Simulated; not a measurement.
# Si2Ag2Co, PBE: a self-consistent calculation at fixed positions

Program: an electronic-structure code (development build), plane waves with its own PAW datasets. The cell is a known structure type with other elements put in, then strained and with its atoms displaced. It was generated, and needn't be a real material.

## Input

Lengths are in Å, energies in eV and positions fractional. Keys for the starting density, mixing and convergence are left out.

```yaml
crystal:
  lattice:
    - [-0.057321, 3.853894, -0.043618]
    - [3.914579, -0.057321, -0.013002]
    - [1.9454, 1.954551, -5.091212]
  atoms:
    - { symbol: Si, position: [0.36341, 0.342125, 0.23328] }
    - { symbol: Si, position: [0.715942, 0.609154, 0.713735] }
    - { symbol: Ag, position: [0.723408, 0.255478, 0.518587] }
    - { symbol: Ag, position: [0.247951, 0.794954, 0.455727] }
    - { symbol: Co, position: [0.987396, 0.987585, 0.046497] }
kpoints:
  mp_grid: { grid: [5, 5, 4], shift: [0.0, 0.5, 0.0] }
magnetization:
  spin_polarized: false
scf:
  occupations: { method: fermi_dirac }
  lower_state_search: "off"
hamiltonian:
  pseudopotentials: { kind: paw }
  xc: pbe
basis:
  ecutwfc: 420
```

## Result

- Free energy: -21571.2802 eV per cell, -4314.2560 eV per atom (its zero depends on the PAW datasets)
- Energy extrapolated to zero smearing: -21571.2017 eV per cell
- Valence electrons: 63
- k-points at the start of the run: 51
- Spin: not polarised

Electrons near each atom are the smooth valence density's integral over a sphere (radii in Å: Si 1.40, Ag 1.40, Co 1.39). The spheres may overlap, only waves up to 11 Å⁻¹ are summed, and the values aren't ionic charges.

| Atom | Electrons |
|---|---|
| Si 1 | 4.11 |
| Si 2 | 4.57 |
| Ag 3 | 18.79 |
| Ag 4 | 18.98 |
| Co 5 | 16.13 |

Long-wave Fourier components of the smooth valence density, as its integral over the cell times exp(-iG·r), in electrons:

| h k l | d, Å | Re | Im |
|---|---|---|---|
| 0 0 1 | 5.062 | -17.4 | -6.97 |
| 0 1 1 | 3.659 | 13.3 | -3.87 |
| 0 1 0 | 3.641 | 14.9 | 0.14 |
| 1 0 1 | 3.627 | 7.15 | -3.28 |
| 1 0 0 | 3.573 | 10.1 | 1.25 |
| 1 -1 0 | 2.787 | -9.40 | -6.54 |
| 1 1 1 | 2.705 | -9.97 | -1.77 |
| 1 0 2 | 2.567 | 17.5 | -3.87 |
| 0 1 2 | 2.565 | 4.94 | -5.21 |
| 0 1 -1 | 2.547 | 4.90 | 5.86 |
| 0 0 2 | 2.531 | 28.3 | -3.55 |
| 1 0 -1 | 2.510 | 17.3 | 3.79 |
| 1 -1 1 | 2.453 | 30.2 | 3.44 |
| 1 -1 -1 | 2.430 | 30.7 | 7.02 |

This state isn't known to be the ground state.
